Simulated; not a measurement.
# NiZn, PBE: a self-consistent calculation at fixed positions

Program: an electronic-structure code (development build), plane waves with its own PAW datasets. The cell is a known structure type with other elements put in, then strained and with its atoms displaced. It was generated, and needn't be a real material.

## Input

Lengths are in Å, energies in eV and positions fractional. Keys for the starting density, mixing and convergence are left out.

```yaml
crystal:
  lattice:
    - [2.898593, 0.041186, 0.01479]
    - [0.041186, 2.885318, 0.006034]
    - [0.01479, 0.006034, 2.815217]
  atoms:
    - { symbol: Ni, position: [0.002393, 0.019584, 0.004558] }
    - { symbol: Zn, position: [0.528337, 0.494424, 0.479307] }
kpoints:
  mp_grid: { grid: [6, 6, 6], shift: [0.0, 0.5, 0.5] }
magnetization:
  spin_polarized: false
scf:
  occupations: { method: fermi_dirac }
  lower_state_search: "off"
hamiltonian:
  pseudopotentials: { kind: paw }
  xc: pbe
basis:
  ecutwfc: 420
```

## Result

- Free energy: -9159.1704 eV per cell, -4579.5852 eV per atom (its zero depends on the PAW datasets)
- Energy extrapolated to zero smearing: -9159.1554 eV per cell
- Valence electrons: 30
- k-points at the start of the run: 108
- Spin: not polarised

Electrons near each atom are the smooth valence density's integral over a sphere (radii in Å: Ni 1.38, Zn 1.40). The spheres may overlap, only waves up to 11 Å⁻¹ are summed, and the values aren't ionic charges.

| Atom | Electrons |
|---|---|
| Ni 1 | 17.78 |
| Zn 2 | 11.67 |

Long-wave Fourier components of the smooth valence density, as its integral over the cell times exp(-iG·r), in electrons:

| h k l | d, Å | Re | Im |
|---|---|---|---|
| 1 0 0 | 2.898 | 5.25 | 1.28 |
| 0 1 0 | 2.884 | 5.02 | -1.94 |
| 0 0 1 | 2.815 | 5.13 | -1.45 |
| 1 1 0 | 2.074 | 17.1 | -2.41 |
| 1 0 1 | 2.030 | 17.0 | -0.77 |
| 0 1 1 | 2.019 | 16.7 | -0.55 |
| 1 -1 0 | 2.016 | 16.7 | -0.21 |
| 0 1 -1 | 2.011 | 16.8 | -1.60 |
| 1 0 -1 | 2.009 | 16.6 | -1.79 |
| 1 1 1 | 1.678 | 3.36 | -1.41 |
| 1 1 -1 | 1.662 | 3.59 | 0.49 |
| 1 -1 1 | 1.642 | 3.39 | 1.13 |
| 1 -1 -1 | 1.636 | 3.60 | 2.96 |
| 2 0 0 | 1.449 | 11.8 | -1.84 |

This state isn't known to be the ground state.
